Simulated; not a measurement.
# RbFe2As2, a composed functional: a self-consistent calculation at fixed positions

Program: an electronic-structure code (development build), plane waves with its own PAW datasets. The cell is a known structure type with other elements put in, at an estimated volume. It was generated, and needn't be a real material.

## Input

Lengths are in Å, energies in eV and positions fractional. Keys for the starting density, mixing and convergence are left out.

```yaml
crystal:
  lattice:
    - [0.0, 3.840215, 0.0]
    - [3.840215, 0.0, 0.0]
    - [1.920107, 1.920107, -6.993966]
  atoms:
    - { symbol: Rb, position: [0.0, 0.0, 0.0] }
    - { symbol: Fe, position: [0.75, 0.25, 0.5] }
    - { symbol: Fe, position: [0.25, 0.75, 0.5] }
    - { symbol: As, position: [0.37, 0.37, 0.26] }
    - { symbol: As, position: [0.63, 0.63, 0.74] }
kpoints:
  mp_grid: { grid: [5, 5, 3], shift: [0.0, 0.0, 0.5] }
magnetization:
  spin_polarized: false
scf:
  occupations: { method: fermi_dirac }
  lower_state_search: "off"
hamiltonian:
  pseudopotentials: { kind: paw }
  xc: { exchange: pbe, correlation: pbe }
basis:
  ecutwfc: 420
```

## Result

- Free energy: -21940.4531 eV per cell, -4388.0906 eV per atom (its zero depends on the PAW datasets)
- Energy extrapolated to zero smearing: -21940.3429 eV per cell
- Valence electrons: 71
- k-points at the start of the run: 24
- Spin: not polarised

Electrons near each atom are the smooth valence density's integral over a sphere (radii in Å: Rb 1.40, Fe 1.40, As 1.40). The spheres may overlap, only waves up to 11 Å⁻¹ are summed, and the values aren't ionic charges.

| Atom | Electrons |
|---|---|
| Rb 1 | 7.52 |
| Fe 2 | 15.55 |
| Fe 3 | 15.55 |
| As 4 | 14.08 |
| As 5 | 14.08 |

Long-wave Fourier components of the smooth valence density, as its integral over the cell times exp(-iG·r), in electrons:

| h k l | d, Å | Re | Im |
|---|---|---|---|
| 0 0 1 | 6.994 | -24.1 | 0.00 |
| 0 1 0 | 3.703 | -10.3 | 0.00 |
| 0 1 1 | 3.703 | -10.3 | 0.00 |
| 1 0 0 | 3.703 | -10.3 | 0.00 |
| 1 0 1 | 3.703 | -10.3 | 0.00 |
| 0 0 2 | 3.497 | 7.71 | 0.00 |
| 0 1 2 | 2.964 | 19.4 | 0.00 |
| 0 1 -1 | 2.964 | 19.4 | 0.00 |
| 1 0 2 | 2.964 | 19.4 | 0.00 |
| 1 0 -1 | 2.964 | 19.4 | 0.00 |
| 1 1 1 | 2.715 | 0.95 | 0.00 |
| 1 -1 0 | 2.715 | 0.95 | 0.00 |
| 1 1 0 | 2.531 | 22.6 | 0.00 |
| 1 1 2 | 2.531 | 22.6 | 0.00 |

This state isn't known to be the ground state.
